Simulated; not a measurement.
# N4Cl4Sn4, LDA: a self-consistent calculation at fixed positions

Program: an electronic-structure code (development build), plane waves with its own PAW datasets. The cell is a known structure type with other elements put in, at an estimated volume. It was generated, and needn't be a real material.

## Input

Lengths are in Å, energies in eV and positions fractional. Keys for the starting density, mixing and convergence are left out.

```yaml
crystal:
  lattice:
    - [6.070568, 0.0, 0.0]
    - [0.0, 4.325503, 0.0]
    - [0.0, 0.0, 10.044284]
  atoms:
    - { symbol: "N", position: [0.4027, 0.25, 0.5195] }
    - { symbol: "N", position: [0.0973, 0.75, 0.0195] }
    - { symbol: "N", position: [0.9027, 0.25, 0.9805] }
    - { symbol: "N", position: [0.5973, 0.75, 0.4805] }
    - { symbol: Cl, position: [0.3947, 0.25, 0.8638] }
    - { symbol: Cl, position: [0.1053, 0.75, 0.3638] }
    - { symbol: Cl, position: [0.8947, 0.25, 0.6362] }
    - { symbol: Cl, position: [0.6053, 0.75, 0.1362] }
    - { symbol: Sn, position: [0.2122, 0.25, 0.0861] }
    - { symbol: Sn, position: [0.2878, 0.75, 0.5861] }
    - { symbol: Sn, position: [0.7122, 0.25, 0.4139] }
    - { symbol: Sn, position: [0.7878, 0.75, 0.9139] }
kpoints:
  mp_grid: { grid: [3, 4, 2], shift: [0.0, 0.5, 0.0] }
magnetization:
  spin_polarized: false
scf:
  occupations: { method: fermi_dirac }
  lower_state_search: "off"
hamiltonian:
  pseudopotentials: { kind: paw }
  xc: lda
basis:
  ecutwfc: 420
```

## Result

- Free energy: -29182.1695 eV per cell, -2431.8475 eV per atom (its zero depends on the PAW datasets)
- Energy extrapolated to zero smearing: -29181.9827 eV per cell
- Valence electrons: 104
- k-points at the start of the run: 8
- Spin: not polarised

Electrons near each atom are the smooth valence density's integral over a sphere (radii in Å: N 1.02, Cl 1.28, Sn 1.40). The spheres may overlap, only waves up to 11 Å⁻¹ are summed, and the values aren't ionic charges.

| Atom | Electrons |
|---|---|
| N 1 | 4.48 |
| N 2 | 4.48 |
| N 3 | 4.48 |
| N 4 | 4.48 |
| Cl 5 | 6.13 |
| Cl 6 | 6.13 |
| Cl 7 | 6.13 |
| Cl 8 | 6.13 |
| Sn 9 | 12.14 |
| Sn 10 | 12.14 |
| Sn 11 | 12.14 |
| Sn 12 | 12.14 |

Long-wave Fourier components of the smooth valence density, as its integral over the cell times exp(-iG·r), in electrons:

| h k l | d, Å | Re | Im |
|---|---|---|---|
| 1 0 1 | 5.195 | 11.8 | 0.00 |
| 1 0 -1 | 5.195 | 11.8 | 0.00 |
| 0 0 2 | 5.022 | 34.6 | 0.00 |
| 0 1 1 | 3.973 | -3.88 | 0.00 |
| 0 1 -1 | 3.973 | 3.88 | 0.00 |
| 1 0 2 | 3.870 | -24.0 | 0.00 |
| 1 0 -2 | 3.870 | 24.0 | 0.00 |
| 1 1 1 | 3.324 | -27.2 | 0.00 |
| 1 1 -1 | 3.324 | -27.2 | 0.00 |
| 1 -1 1 | 3.324 | 27.2 | 0.00 |
| 1 -1 -1 | 3.324 | 27.2 | 0.00 |
| 2 0 0 | 3.035 | -21.2 | 0.00 |
| 1 0 3 | 2.932 | 18.4 | 0.00 |
| 1 0 -3 | 2.932 | 18.4 | 0.00 |

This state isn't known to be the ground state.
